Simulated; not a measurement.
# O21Ge12, r2SCAN: a self-consistent calculation at fixed positions

Program: an electronic-structure code (development build), plane waves with its own PAW datasets. The cell is a slab in vacuum. It was generated, and needn't be a real material.

## Input

Lengths are in Å, energies in eV and positions fractional. Keys for the starting density, mixing and convergence are left out.

```yaml
crystal:
  lattice:
    - [4.850595, 0.0, 0.0]
    - [0.725974, 5.361688, 0.0]
    - [0.0, 0.0, 31.93593491]
  atoms:
    - { symbol: O, position: [0.832811, 0.208911, 0.37658348] }
    - { symbol: O, position: [0.628785, 0.487265, 0.53581859] }
    - { symbol: O, position: [0.393315, 0.78566, 0.69488084] }
    - { symbol: O, position: [0.706958, 0.503676, 0.31037572] }
    - { symbol: O, position: [0.488754, 0.78499, 0.47088915] }
    - { symbol: O, position: [0.261982, 0.08358, 0.63039797] }
    - { symbol: O, position: [0.184633, 0.628444, 0.28170007] }
    - { symbol: O, position: [0.956705, 0.917434, 0.44132338] }
    - { symbol: O, position: [0.747043, 0.19309, 0.60019835] }
    - { symbol: O, position: [0.145498, 0.585344, 0.36475414] }
    - { symbol: O, position: [0.917841, 0.875883, 0.52557085] }
    - { symbol: O, position: [0.703186, 0.166812, 0.68269515] }
    - { symbol: O, position: [0.686821, 0.959861, 0.28057719] }
    - { symbol: O, position: [0.454104, 0.25061, 0.43952115] }
    - { symbol: O, position: [0.240962, 0.538878, 0.59910124] }
    - { symbol: O, position: [0.539159, 0.822869, 0.38964337] }
    - { symbol: O, position: [0.314472, 0.111952, 0.54799595] }
    - { symbol: O, position: [0.099105, 0.399301, 0.70868072] }
    - { symbol: O, position: [0.212501, 0.174028, 0.31131892] }
    - { symbol: O, position: [1.3e-05, 0.460538, 0.47281041] }
    - { symbol: O, position: [0.77984, 0.732238, 0.63150872] }
    - { symbol: Ge, position: [0.486583, 0.315408, 0.26615786] }
    - { symbol: Ge, position: [0.26842, 0.602745, 0.42426705] }
    - { symbol: Ge, position: [0.049445, 0.887094, 0.58364622] }
    - { symbol: Ge, position: [0.411576, 0.820215, 0.32764814] }
    - { symbol: Ge, position: [0.187884, 0.097304, 0.48698333] }
    - { symbol: Ge, position: [0.971351, 0.38718, 0.64551256] }
    - { symbol: Ge, position: [0.973863, 0.375034, 0.33943123] }
    - { symbol: Ge, position: [0.753398, 0.663886, 0.49863146] }
    - { symbol: Ge, position: [0.540658, 0.939499, 0.65961876] }
    - { symbol: Ge, position: [0.68606, 0.041954, 0.41412014] }
    - { symbol: Ge, position: [0.476537, 0.33066, 0.57213911] }
    - { symbol: Ge, position: [0.252948, 0.614674, 0.73384214] }
kpoints:
  mp_grid: { grid: [4, 4, 1], shift: [0.0, 0.5, 0.0] }
magnetization:
  spin_polarized: false
scf:
  occupations: { method: fermi_dirac }
  lower_state_search: "off"
hamiltonian:
  pseudopotentials: { kind: paw }
  xc: r2scan
efield:
  axis: 3
  dipole_correction: true
basis:
  ecutwfc: 500
```

## Result

- Free energy: -63557.9648 eV per cell, -1925.9989 eV per atom (its zero depends on the PAW datasets)
- Energy extrapolated to zero smearing: -63557.8499 eV per cell
- Valence electrons: 294
- k-points at the start of the run: 8
- Spin: not polarised

Electrons near each atom are the smooth valence density's integral over a sphere (radii in Å: O 0.95, Ge 1.40). The spheres may overlap, only waves up to 11 Å⁻¹ are summed, and the values aren't ionic charges.

| Atom | Electrons |
|---|---|
| O 1 | 5.97 |
| O 2 | 6.01 |
| O 3 | 5.98 |
| O 4 | 5.83 |
| O 5 | 5.91 |
| O 6 | 5.80 |
| O 7 | 5.45 |
| O 8 | 5.89 |
| O 9 | 5.85 |
| O 10 | 5.80 |
| O 11 | 5.81 |
| O 12 | 5.70 |
| O 13 | 5.44 |
| O 14 | 5.82 |
| O 15 | 5.79 |
| O 16 | 5.85 |
| O 17 | 5.83 |
| O 18 | 5.71 |
| O 19 | 5.77 |
| O 20 | 5.78 |
| O 21 | 5.76 |
| Ge 22 | 12.61 |
| Ge 23 | 12.83 |
| Ge 24 | 12.89 |
| Ge 25 | 12.66 |
| Ge 26 | 12.80 |
| Ge 27 | 12.74 |
| Ge 28 | 15.67 |
| Ge 29 | 15.87 |
| Ge 30 | 15.61 |
| Ge 31 | 16.02 |
| Ge 32 | 15.80 |
| Ge 33 | 13.96 |

Long-wave Fourier components of the smooth valence density, as its integral over the cell times exp(-iG·r), in electrons:

| h k l | d, Å | Re | Im |
|---|---|---|---|
| 0 0 1 | 31.936 | -193 | -8.13 |
| 0 0 2 | 15.968 | 12.8 | 1.54 |
| 0 0 3 | 10.645 | 57.8 | 9.13 |
| 0 0 4 | 7.984 | -9.85 | -3.86 |
| 0 0 5 | 6.387 | -28.0 | -14.9 |
| 0 1 0 | 5.362 | -4.92 | 1.06 |
| 0 0 6 | 5.323 | 3.74 | 24.8 |
| 0 1 1 | 5.288 | -13.3 | 0.18 |
| 0 1 -1 | 5.288 | -0.34 | -5.04 |
| 0 1 2 | 5.083 | 10.4 | -1.06 |
| 0 1 -2 | 5.083 | 28.0 | 12.1 |
| 1 0 0 | 4.807 | -12.6 | -15.5 |
| 0 1 3 | 4.789 | 17.8 | -5.93 |
| 0 1 -3 | 4.789 | -29.4 | -11.2 |

This state isn't known to be the ground state.
